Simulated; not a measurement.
# ThRh3, BLYP: a self-consistent calculation at fixed positions

Program: an electronic-structure code (development build), plane waves with its own PAW datasets. The cell is a known structure type with other elements put in, at an estimated volume. It was generated, and needn't be a real material.

## Input

Lengths are in Å, energies in eV and positions fractional. Keys for the starting density, mixing and convergence are left out.

```yaml
crystal:
  lattice:
    - [4.1118326, 0.0, 0.0]
    - [0.0, 4.1118326, 0.0]
    - [0.0, 0.0, 4.1118326]
  atoms:
    - { symbol: Th, position: [0.0, 0.0, 0.0] }
    - { symbol: Rh, position: [0.0, 0.5, 0.5] }
    - { symbol: Rh, position: [0.5, 0.0, 0.5] }
    - { symbol: Rh, position: [0.5, 0.5, 0.0] }
kpoints:
  mp_grid: { grid: [5, 5, 5], shift: [0.5, 0.5, 0.5] }
magnetization:
  spin_polarized: false
scf:
  occupations: { method: fermi_dirac }
  lower_state_search: "off"
hamiltonian:
  pseudopotentials: { kind: paw }
  xc: blyp
basis:
  ecutwfc: 420
```

## Result

- Free energy: -32519.6536 eV per cell, -8129.9134 eV per atom (its zero depends on the PAW datasets)
- Energy extrapolated to zero smearing: -32519.5919 eV per cell
- Valence electrons: 63
- k-points at the start of the run: 10
- Spin: not polarised

Electrons near each atom are the smooth valence density's integral over a sphere (radii in Å: Th 1.40, Rh 1.40). The spheres may overlap, only waves up to 11 Å⁻¹ are summed, and the values aren't ionic charges.

| Atom | Electrons |
|---|---|
| Th 1 | 8.86 |
| Rh 2 | 16.37 |
| Rh 3 | 16.37 |
| Rh 4 | 16.37 |

Long-wave Fourier components of the smooth valence density, as its integral over the cell times exp(-iG·r), in electrons:

| h k l | d, Å | Re | Im |
|---|---|---|---|
| 0 0 1 | 4.112 | -6.78 | 0.00 |
| 0 1 0 | 4.112 | -6.78 | 0.00 |
| 1 0 0 | 4.112 | -6.78 | 0.00 |
| 0 1 1 | 2.908 | -6.84 | 0.00 |
| 0 1 -1 | 2.908 | -6.84 | 0.00 |
| 1 0 1 | 2.908 | -6.84 | 0.00 |
| 1 0 -1 | 2.908 | -6.84 | 0.00 |
| 1 1 0 | 2.908 | -6.84 | 0.00 |
| 1 -1 0 | 2.908 | -6.84 | 0.00 |
| 1 1 1 | 2.374 | 27.5 | 0.00 |
| 1 1 -1 | 2.374 | 27.5 | 0.00 |
| 1 -1 1 | 2.374 | 27.5 | 0.00 |
| 1 -1 -1 | 2.374 | 27.5 | 0.00 |
| 0 0 2 | 2.056 | 22.1 | 0.00 |

This state isn't known to be the ground state.
